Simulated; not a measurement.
# SbK2O6Nd, a composed functional: a self-consistent calculation at fixed positions

Program: an electronic-structure code (development build), plane waves with its own PAW datasets. The cell is a known structure type with other elements put in, then strained and with its atoms displaced. It was generated, and needn't be a real material.

## Input

Lengths are in Å, energies in eV and positions fractional. Keys for the starting density, mixing and convergence are left out.

```yaml
crystal:
  lattice:
    - [-0.00174, 4.413575, 4.390532]
    - [4.40932, 0.014893, 4.3739]
    - [4.266203, 4.253826, 0.158009]
  atoms:
    - { symbol: Sb, position: [0.958554, 0.011827, 0.011202] }
    - { symbol: K, position: [0.267055, 0.239096, 0.284738] }
    - { symbol: K, position: [0.745996, 0.764572, 0.726757] }
    - { symbol: O, position: [0.78329, 0.216732, 0.234812] }
    - { symbol: O, position: [0.223204, 0.754057, 0.242158] }
    - { symbol: O, position: [0.218772, 0.760702, 0.7473] }
    - { symbol: O, position: [0.744629, 0.281644, 0.722355] }
    - { symbol: O, position: [0.21083, 0.222265, 0.781772] }
    - { symbol: O, position: [0.754997, 0.785732, 0.231076] }
    - { symbol: Nd, position: [0.507361, 0.509988, 0.491093] }
kpoints:
  mp_grid: { grid: [4, 4, 4], shift: [0.5, 0.5, 0.0] }
magnetization:
  spin_polarized: false
scf:
  occupations: { method: fermi_dirac }
  lower_state_search: standard
hamiltonian:
  pseudopotentials: { kind: paw }
  xc: { exchange: r2scan, correlation: pbe }
basis:
  ecutwfc: 500
```

## Result

- Free energy: -20341.5426 eV per cell, -2034.1543 eV per atom (its zero depends on the PAW datasets)
- Energy extrapolated to zero smearing: -20341.4187 eV per cell
- Valence electrons: 83
- k-points at the start of the run: 32
- Spin: not polarised

Electrons near each atom are the smooth valence density's integral over a sphere (radii in Å: Sb 1.40, K 1.40, O 0.95, Nd 1.40). The spheres may overlap, only waves up to 11 Å⁻¹ are summed, and the values aren't ionic charges.

| Atom | Electrons |
|---|---|
| Sb 1 | 13.74 |
| K 2 | 7.85 |
| K 3 | 7.84 |
| O 4 | 5.75 |
| O 5 | 5.59 |
| O 6 | 5.59 |
| O 7 | 5.69 |
| O 8 | 5.62 |
| O 9 | 5.80 |
| Nd 10 | 11.62 |

Long-wave Fourier components of the smooth valence density, as its integral over the cell times exp(-iG·r), in electrons:

| h k l | d, Å | Re | Im |
|---|---|---|---|
| 1 0 0 | 5.058 | 4.84 | 3.68 |
| 1 1 1 | 5.056 | 6.60 | 1.76 |
| 0 1 0 | 5.031 | 5.49 | -0.07 |
| 0 0 1 | 4.814 | 0.62 | -1.42 |
| 0 1 1 | 4.335 | 17.8 | -3.10 |
| 1 0 1 | 4.322 | 18.0 | 2.08 |
| 1 1 0 | 4.299 | 17.8 | 1.43 |
| 1 -1 0 | 3.115 | 16.8 | 2.71 |
| 2 1 1 | 3.113 | 16.2 | -0.86 |
| 1 2 1 | 3.105 | 17.2 | -3.50 |
| 1 1 2 | 3.009 | 15.8 | -4.31 |
| 1 0 -1 | 3.002 | 16.1 | 1.31 |
| 0 1 -1 | 2.987 | 16.5 | 1.47 |
| 2 0 1 | 2.653 | 7.83 | 3.52 |

This state isn't known to be the ground state.
